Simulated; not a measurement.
# Ga16N15C, r2SCAN: a self-consistent calculation at fixed positions

Program: an electronic-structure code (development build), plane waves with its own PAW datasets. The cell is a crystal's, with a point defect. It was generated, and needn't be a real material.

## Input

Lengths are in Å, energies in eV and positions fractional. Keys for the starting density, mixing and convergence are left out.

```yaml
crystal:
  lattice:
    - [-4.53216071, 4.53216071, 4.53216071]
    - [4.53216071, -4.53216071, 4.53216071]
    - [4.53216071, 4.53216071, -4.53216071]
  atoms:
    - { symbol: Ga, position: [0.0, 0.0, 0.0] }
    - { symbol: Ga, position: [0.0, 0.25, 0.75] }
    - { symbol: Ga, position: [0.0, 0.5, 0.5] }
    - { symbol: Ga, position: [0.0, 0.75, 0.25] }
    - { symbol: Ga, position: [0.25, 0.0, 0.75] }
    - { symbol: Ga, position: [0.25, 0.25, 0.5] }
    - { symbol: Ga, position: [0.25, 0.5, 0.25] }
    - { symbol: Ga, position: [0.25, 0.75, 0.0] }
    - { symbol: Ga, position: [0.5, 0.0, 0.5] }
    - { symbol: Ga, position: [0.5, 0.25, 0.25] }
    - { symbol: Ga, position: [0.5, 0.5, 0.0] }
    - { symbol: Ga, position: [0.5, 0.75, 0.75] }
    - { symbol: Ga, position: [0.75, 0.0, 0.25] }
    - { symbol: Ga, position: [0.75, 0.25, 0.0] }
    - { symbol: Ga, position: [0.75, 0.5, 0.75] }
    - { symbol: Ga, position: [0.75, 0.75, 0.5] }
    - { symbol: "N", position: [0.25, 0.25, 0.25] }
    - { symbol: "N", position: [0.25, 0.5, 0.0] }
    - { symbol: "N", position: [0.25, 0.75, 0.75] }
    - { symbol: "N", position: [0.25, 0.0, 0.5] }
    - { symbol: "N", position: [0.5, 0.25, 0.0] }
    - { symbol: "N", position: [0.5, 0.5, 0.75] }
    - { symbol: "N", position: [0.5, 0.75, 0.5] }
    - { symbol: "N", position: [0.5, 0.0, 0.25] }
    - { symbol: "N", position: [0.75, 0.25, 0.75] }
    - { symbol: "N", position: [0.75, 0.5, 0.5] }
    - { symbol: "N", position: [0.75, 0.75, 0.25] }
    - { symbol: "N", position: [0.75, 0.0, 0.0] }
    - { symbol: "N", position: [0.0, 0.25, 0.5] }
    - { symbol: "N", position: [0.0, 0.5, 0.25] }
    - { symbol: "N", position: [0.0, 0.75, 0.0] }
    - { symbol: C, position: [0.0, 0.0, 0.75], spin: 1.0 }
kpoints:
  mp_grid: { grid: [3, 3, 3], shift: [0.0, 0.0, 0.0] }
magnetization:
  spin_polarized: true
scf:
  occupations: { method: fermi_dirac, width: 0.0161 }
hamiltonian:
  pseudopotentials: { kind: paw }
  xc: r2scan
basis:
  ecutwfc: 500
```

## Result

- Free energy: -66685.0103 eV per cell, -2083.9066 eV per atom (its zero depends on the PAW datasets)
- Energy extrapolated to zero smearing: -66685.0075 eV per cell
- Valence electrons: 287
- k-points at the start of the run: 4
- Spin: collinear, with every site's spin moment under 0.01 μB

Electrons near each atom are the smooth valence density's integral over a sphere (radii in Å: Ga 1.40, N 1.02, C 1.06). The spheres may overlap, only waves up to 11 Å⁻¹ are summed, and the values aren't ionic charges.

| Atom | Electrons |
|---|---|
| Ga 1 | 12.91 |
| Ga 2 | 12.91 |
| Ga 3 | 12.86 |
| Ga 4 | 12.86 |
| Ga 5 | 12.91 |
| Ga 6 | 12.86 |
| Ga 7 | 12.86 |
| Ga 8 | 12.86 |
| Ga 9 | 12.86 |
| Ga 10 | 12.86 |
| Ga 11 | 12.86 |
| Ga 12 | 12.86 |
| Ga 13 | 12.86 |
| Ga 14 | 12.86 |
| Ga 15 | 12.86 |
| Ga 16 | 12.91 |
| N 17 | 5.00 |
| N 18 | 5.00 |
| N 19 | 5.00 |
| N 20 | 5.00 |
| N 21 | 5.00 |
| N 22 | 5.00 |
| N 23 | 5.00 |
| N 24 | 5.00 |
| N 25 | 5.00 |
| N 26 | 5.00 |
| N 27 | 5.00 |
| N 28 | 5.00 |
| N 29 | 5.00 |
| N 30 | 5.00 |
| N 31 | 5.00 |
| C 32 | 3.95 |

Long-wave Fourier components of the smooth valence density, as its integral over the cell times exp(-iG·r), in electrons:

| h k l | d, Å | Re | Im |
|---|---|---|---|
| 0 0 1 | 6.409 | 0.00 | -0.93 |
| 0 1 0 | 6.409 | -0.93 | 0.00 |
| 0 1 -1 | 6.409 | 0.00 | 0.93 |
| 1 0 0 | 6.409 | -0.93 | 0.00 |
| 1 0 -1 | 6.409 | 0.00 | 0.93 |
| 1 -1 0 | 6.409 | -0.93 | 0.00 |
| 1 1 -1 | 4.532 | 0.00 | 0.93 |
| 1 -1 1 | 4.532 | 0.00 | -0.93 |
| 1 -1 -1 | 4.532 | 0.00 | 0.93 |
| 0 1 1 | 3.700 | 0.01 | -0.96 |
| 0 1 -2 | 3.700 | 0.96 | 0.01 |
| 0 2 -1 | 3.700 | 0.01 | 0.96 |
| 1 0 1 | 3.700 | 0.01 | -0.96 |
| 1 0 -2 | 3.700 | 0.96 | 0.01 |

This state isn't known to be the ground state.
